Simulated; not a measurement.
# FeSnPt2S4, a composed functional: a self-consistent calculation at fixed positions

Program: an electronic-structure code (development build), plane waves with its own PAW datasets. The cell is a known structure type with other elements put in, then strained and with its atoms displaced. It was generated, and needn't be a real material.

## Input

Lengths are in Å, energies in eV and positions fractional. Keys for the starting density, mixing and convergence are left out.

```yaml
crystal:
  lattice:
    - [-0.012774, 5.567818, 0.100594]
    - [5.532581, -0.012774, -0.02953]
    - [2.788096, 2.681485, -5.346778]
  atoms:
    - { symbol: Fe, position: [0.002496, 0.995746, 0.011215] }
    - { symbol: Sn, position: [0.519457, 0.513883, 0.984041] }
    - { symbol: Pt, position: [0.256122, 0.756911, 0.482124] }
    - { symbol: Pt, position: [0.758542, 0.24731, 0.501615] }
    - { symbol: S, position: [0.387643, 0.373283, 0.736056] }
    - { symbol: S, position: [0.633111, 0.111046, 0.266043] }
    - { symbol: S, position: [0.886325, 0.887956, 0.741964] }
    - { symbol: S, position: [0.120085, 0.640115, 0.25516] }
kpoints:
  mp_grid: { grid: [4, 4, 4], shift: [0.0, 0.5, 0.0] }
magnetization:
  spin_polarized: false
scf:
  occupations: { method: fermi_dirac, width: 0.0588 }
  lower_state_search: "off"
hamiltonian:
  pseudopotentials: { kind: paw }
  xc: { exchange: r2scan, correlation: pbesol }
basis:
  ecutwfc: 500
```

## Result

- Free energy: -39272.0016 eV per cell, -4909.0002 eV per atom (its zero depends on the PAW datasets)
- Energy extrapolated to zero smearing: -39271.9594 eV per cell
- Valence electrons: 90
- k-points at the start of the run: 32
- Spin: not polarised

Electrons near each atom are the smooth valence density's integral over a sphere (radii in Å: Fe 1.40, Sn 1.40, Pt 1.40, S 1.32). The spheres may overlap, only waves up to 11 Å⁻¹ are summed, and the values aren't ionic charges.

| Atom | Electrons |
|---|---|
| Fe 1 | 15.51 |
| Sn 2 | 12.30 |
| Pt 3 | 17.16 |
| Pt 4 | 17.19 |
| S 5 | 5.53 |
| S 6 | 5.58 |
| S 7 | 5.61 |
| S 8 | 5.64 |

Long-wave Fourier components of the smooth valence density, as its integral over the cell times exp(-iG·r), in electrons:

| h k l | d, Å | Re | Im |
|---|---|---|---|
| 0 0 1 | 5.380 | -6.13 | -1.43 |
| 1 0 0 | 5.017 | 3.47 | 1.38 |
| 0 1 1 | 4.941 | 4.58 | -0.67 |
| 0 1 0 | 4.899 | 4.74 | 1.58 |
| 1 0 1 | 4.872 | 1.41 | -1.37 |
| 1 -1 0 | 3.932 | -3.76 | -0.29 |
| 1 1 1 | 3.915 | -3.95 | -1.90 |
| 1 -1 -1 | 3.225 | 43.1 | -14.3 |
| 1 1 0 | 3.193 | 43.7 | 8.44 |
| 1 1 2 | 3.139 | 41.8 | -11.7 |
| 1 -1 1 | 3.126 | 42.6 | 10.6 |
| 1 0 -1 | 3.065 | 4.78 | 2.41 |
| 0 1 2 | 3.024 | 0.83 | -2.18 |
| 0 1 -1 | 2.995 | 0.85 | 3.12 |

This state isn't known to be the ground state.
